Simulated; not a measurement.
# Eu, a composed functional: a self-consistent calculation at fixed positions

Program: an electronic-structure code (development build), plane waves with its own PAW datasets. The system is an isolated atom, molecule or cluster in a periodic box.

## Input

Lengths are in Å, energies in eV and positions fractional. Keys for the starting density, mixing and convergence are left out.

```yaml
crystal:
  lattice:
    - [9.921982, 0.0, 0.0]
    - [0.0, 9.921982, 0.0]
    - [0.0, 0.0, 9.921982]
  atoms:
    - { symbol: Eu, position: [0.5, 0.5, 0.5], spin: 7.0 }
kpoints:
  mp_grid: { grid: [1, 1, 1], shift: [0.0, 0.0, 0.0] }
magnetization:
  spin_polarized: true
scf:
  occupations: { method: gaussian, width: 0.1591 }
hamiltonian:
  pseudopotentials: { kind: paw }
  xc: { exchange: r2scan, correlation: pbesol }
basis:
  ecutwfc: 500
```

## Result

- Free energy: -8788.4563 eV per cell, -8788.4563 eV per atom (its zero depends on the PAW datasets)
- Energy extrapolated to zero smearing: -8788.4563 eV per cell
- Valence electrons: 17
- k-points at the start of the run: 1
- Spin: collinear
- Total spin moment of the cell: about 7.0 μB

Electrons near each atom are the smooth valence density's integral over a sphere (radii in Å: Eu 1.40). The spheres may overlap, only waves up to 11 Å⁻¹ are summed, and the values aren't ionic charges. The spin moments are the program's own, from other spheres that don't overlap.

| Atom | Electrons | Spin moment, μB |
|---|---|---|
| Eu 1 | 14.67 | 7.01 |

Long-wave Fourier components of the smooth valence density, as its integral over the cell times exp(-iG·r), in electrons:

| h k l | d, Å | Re | Im |
|---|---|---|---|
| 0 0 1 | 9.922 | -15.7 | 0.00 |
| 0 1 0 | 9.922 | -15.7 | 0.00 |
| 1 0 0 | 9.922 | -15.7 | 0.00 |
| 0 1 1 | 7.016 | 14.7 | 0.00 |
| 0 1 -1 | 7.016 | 14.7 | 0.00 |
| 1 0 1 | 7.016 | 14.7 | 0.00 |
| 1 0 -1 | 7.016 | 14.7 | 0.00 |
| 1 1 0 | 7.016 | 14.7 | 0.00 |
| 1 -1 0 | 7.016 | 14.7 | 0.00 |
| 1 1 1 | 5.729 | -13.8 | 0.00 |
| 1 1 -1 | 5.729 | -13.8 | 0.00 |
| 1 -1 1 | 5.729 | -13.8 | 0.00 |
| 1 -1 -1 | 5.729 | -13.8 | 0.00 |
| 0 0 2 | 4.961 | 13.1 | 0.00 |

This state isn't known to be the ground state.
